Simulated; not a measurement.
# Na2Al2H8, r2SCAN: a self-consistent calculation at fixed positions

Program: an electronic-structure code (development build), plane waves with its own PAW datasets. The cell is a known structure type with other elements put in, at an estimated volume, with no exact symmetry. It was generated, and needn't be a real material.

## Input

Lengths are in Å, energies in eV and positions fractional. Keys for the starting density, mixing and convergence are left out.

```yaml
crystal:
  lattice:
    - [-0.00122645, 4.78286743, 0.00122249]
    - [4.77694321, -0.00122645, -0.05024496]
    - [2.44278377, 2.38948457, -5.24627654]
  atoms:
    - { symbol: Na, position: [0.368322, 0.137591, 0.751953] }
    - { symbol: Na, position: [0.616026, 0.875227, 0.248677] }
    - { symbol: Al, position: [0.878914, 0.640175, 0.735294] }
    - { symbol: Al, position: [0.128667, 0.390545, 0.248652] }
    - { symbol: H, position: [0.631697, 0.302151, 0.922321] }
    - { symbol: H, position: [0.810512, 0.451734, 0.410918] }
    - { symbol: H, position: [0.941857, 0.79511, 0.922541] }
    - { symbol: H, position: [0.285884, 0.130655, 0.420407] }
    - { symbol: H, position: [0.368395, 0.697072, 0.082907] }
    - { symbol: H, position: [0.197037, 0.565217, 0.580524] }
    - { symbol: H, position: [0.053606, 0.222199, 0.083675] }
    - { symbol: H, position: [0.724806, 0.862376, 0.584485] }
kpoints:
  mp_grid: { grid: [4, 4, 4], shift: [0.0, 0.5, 0.0] }
magnetization:
  spin_polarized: false
scf:
  occupations: { method: fermi_dirac }
  lower_state_search: "off"
hamiltonian:
  pseudopotentials: { kind: paw }
  xc: r2scan
basis:
  ecutwfc: 500
```

## Result

- Free energy: -4187.7290 eV per cell, -348.9774 eV per atom (its zero depends on the PAW datasets)
- Energy extrapolated to zero smearing: -4187.7290 eV per cell
- Valence electrons: 32
- k-points at the start of the run: 32
- Spin: not polarised

Electrons near each atom are the smooth valence density's integral over a sphere (radii in Å: Na 1.40, Al 1.40, H 0.66). The spheres may overlap, only waves up to 11 Å⁻¹ are summed, and the values aren't ionic charges.

| Atom | Electrons |
|---|---|
| Na 1 | 8.32 |
| Na 2 | 8.34 |
| Al 3 | 2.52 |
| Al 4 | 2.53 |
| H 5 | 0.71 |
| H 6 | 0.74 |
| H 7 | 0.70 |
| H 8 | 0.71 |
| H 9 | 0.75 |
| H 10 | 0.74 |
| H 11 | 0.71 |
| H 12 | 0.76 |

Long-wave Fourier components of the smooth valence density, as the integral over the cell of the density times exp(-iG·r), in electrons:

| h k l | d, Å | Re | Im |
|---|---|---|---|
| 0 0 1 | 5.221 | 0.09 | -0.09 |
| 0 1 1 | 4.378 | 8.61 | -0.41 |
| 1 0 0 | 4.349 | -8.08 | -0.54 |
| 1 0 1 | 4.348 | 7.73 | 0.50 |
| 0 1 0 | 4.309 | 7.72 | -0.16 |
| 1 -1 0 | 3.381 | 0.48 | 0.02 |
| 1 1 1 | 3.379 | -0.70 | 0.05 |
| 1 -1 -1 | 2.857 | -13.7 | -1.22 |
| 1 1 2 | 2.856 | 13.9 | 0.14 |
| 0 1 2 | 2.841 | -6.91 | 0.45 |
| 1 -1 1 | 2.818 | 13.8 | 1.41 |
| 1 1 0 | 2.818 | -13.7 | -0.01 |
| 1 0 -1 | 2.815 | -7.77 | -0.44 |
| 1 0 2 | 2.814 | 7.92 | 0.33 |

This state isn't known to be the ground state.
